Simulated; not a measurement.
# Os2Sb4, PBEsol: a self-consistent calculation at fixed positions

Program: an electronic-structure code (development build), plane waves with its own PAW datasets. The cell is a crystal's, with a point defect. It was generated, and needn't be a real material.

## Input

Lengths are in Å, energies in eV and positions fractional. Keys for the starting density, mixing and convergence are left out.

```yaml
crystal:
  lattice:
    - [5.826869, 0.007393, -0.010027]
    - [0.00832, 6.540442, 0.017106]
    - [-0.005421, 0.008218, 3.151199]
  atoms:
    - { symbol: Os, position: [0.186272, 0.351806, 0.002697], spin: 2, spin_axis: [-0.61272, 0.73692, -0.28553] }
    - { symbol: Sb, position: [0.813493, 0.645529, 0.993432] }
    - { symbol: Sb, position: [0.677507, 0.152711, 0.509463] }
    - { symbol: Sb, position: [0.328262, 0.867187, 0.509034] }
    - { symbol: Os, position: [0.992704, 0.003184, 0.030304], spin: 2, spin_axis: [-0.91989, -0.33598, -0.2023] }
    - { symbol: Sb, position: [0.502539, 0.495822, 0.493773] }
kpoints:
  mp_grid: { grid: [3, 3, 6], shift: [0.5, 0.0, 0.5] }
magnetization:
  noncollinear: true
  spin_orbit: false
scf:
  occupations: { method: fermi_dirac, width: 0.0127 }
hamiltonian:
  pseudopotentials: { kind: paw }
  xc: pbesol
basis:
  ecutwfc: 420
```

## Result

- Free energy: -48127.5679 eV per cell, -8021.2613 eV per atom (its zero depends on the PAW datasets)
- Energy extrapolated to zero smearing: -48127.5669 eV per cell
- Valence electrons: 92
- k-points at the start of the run: 27
- Spin: spinor wavefunctions, with every site's spin moment under 0.01 μB

Electrons near each atom are the smooth valence density's integral over a sphere (radii in Å: Os 1.40, Sb 1.40). The spheres may overlap, only waves up to 11 Å⁻¹ are summed, and the values aren't ionic charges.

| Atom | Electrons |
|---|---|
| Os 1 | 14.78 |
| Sb 2 | 13.45 |
| Sb 3 | 13.48 |
| Sb 4 | 13.35 |
| Os 5 | 15.10 |
| Sb 6 | 13.82 |

Long-wave Fourier components of the smooth valence density, as its integral over the cell times exp(-iG·r), in electrons:

| h k l | d, Å | Re | Im |
|---|---|---|---|
| 0 1 0 | 6.540 | 0.88 | -2.58 |
| 1 0 0 | 5.827 | -0.35 | 0.15 |
| 1 1 0 | 4.356 | 9.92 | -0.26 |
| 1 -1 0 | 4.345 | 12.9 | -0.08 |
| 0 2 0 | 3.270 | 9.98 | 0.94 |
| 0 0 1 | 3.151 | 0.57 | -0.91 |
| 2 0 0 | 2.913 | -4.81 | 0.78 |
| 1 2 0 | 2.855 | 29.7 | -2.28 |
| 1 -2 0 | 2.849 | -29.7 | 0.20 |
| 0 1 1 | 2.845 | -4.29 | -0.25 |
| 0 1 -1 | 2.833 | -3.52 | 1.38 |
| 1 0 -1 | 2.776 | 30.9 | 1.72 |
| 1 0 1 | 2.768 | 30.1 | -1.55 |
| 2 1 0 | 2.664 | -18.3 | 2.15 |

This state isn't known to be the ground state.
